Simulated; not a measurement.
# La2F6Co2, PBE: a self-consistent calculation at fixed positions

Program: an electronic-structure code (development build), plane waves with its own PAW datasets. The cell is a known structure type with other elements put in, then strained and with its atoms displaced. It was generated, and needn't be a real material.

## Input

Lengths are in Å, energies in eV and positions fractional. Keys for the starting density, mixing and convergence are left out.

```yaml
crystal:
  lattice:
    - [5.370967, 0.091697, -0.086204]
    - [2.684904, 4.73981, -0.088353]
    - [2.559646, 1.533886, 4.422783]
  atoms:
    - { symbol: La, position: [0.235689, 0.294237, 0.232372] }
    - { symbol: La, position: [0.746811, 0.729374, 0.772356] }
    - { symbol: F, position: [0.235117, 0.276022, 0.732108] }
    - { symbol: F, position: [0.774079, 0.22232, 0.303063] }
    - { symbol: F, position: [0.291001, 0.732983, 0.211322] }
    - { symbol: F, position: [0.843046, 0.735479, 0.178275] }
    - { symbol: F, position: [0.202189, 0.842801, 0.693136] }
    - { symbol: F, position: [0.679991, 0.256087, 0.780961] }
    - { symbol: Co, position: [0.012057, 0.995969, 0.012025] }
    - { symbol: Co, position: [0.486087, 0.527448, 0.514828] }
kpoints:
  mp_grid: { grid: [4, 4, 4], shift: [0.0, 0.5, 0.5] }
magnetization:
  spin_polarized: false
scf:
  occupations: { method: cold, width: 0.0114 }
  lower_state_search: "off"
hamiltonian:
  pseudopotentials: { kind: paw }
  xc: pbe
basis:
  ecutwfc: 420
```

## Result

- Free energy: -27601.5850 eV per cell, -2760.1585 eV per atom (its zero depends on the PAW datasets)
- Energy extrapolated to zero smearing: -27601.5850 eV per cell
- Valence electrons: 98
- k-points at the start of the run: 32
- Spin: not polarised

Electrons near each atom are the smooth valence density's integral over a sphere (radii in Å: La 1.40, F 0.96, Co 1.39). The spheres may overlap, only waves up to 11 Å⁻¹ are summed, and the values aren't ionic charges.

| Atom | Electrons |
|---|---|
| La 1 | 8.39 |
| La 2 | 8.34 |
| F 3 | 6.78 |
| F 4 | 6.77 |
| F 5 | 6.84 |
| F 6 | 6.88 |
| F 7 | 6.81 |
| F 8 | 6.82 |
| Co 9 | 18.27 |
| Co 10 | 17.83 |

Long-wave Fourier components of the smooth valence density, as its integral over the cell times exp(-iG·r), in electrons:

| h k l | d, Å | Re | Im |
|---|---|---|---|
| 0 0 1 | 4.478 | 2.18 | 0.85 |
| 0 1 0 | 4.466 | -0.54 | 2.19 |
| 1 0 0 | 4.409 | 3.01 | -3.50 |
| 1 1 1 | 4.359 | -1.86 | 1.00 |
| 1 1 0 | 3.942 | 28.6 | 1.41 |
| 0 1 1 | 3.800 | 27.0 | 2.27 |
| 1 0 1 | 3.766 | 26.8 | -2.72 |
| 0 1 -1 | 2.765 | 18.4 | 1.29 |
| 1 0 -1 | 2.751 | 21.6 | 7.11 |
| 1 2 1 | 2.721 | 20.2 | -0.67 |
| 1 -1 0 | 2.684 | 21.4 | -1.97 |
| 2 1 1 | 2.683 | 21.2 | -3.74 |
| 1 1 2 | 2.667 | 20.8 | -3.97 |
| 1 1 -1 | 2.385 | -4.35 | 3.17 |

This state isn't known to be the ground state.
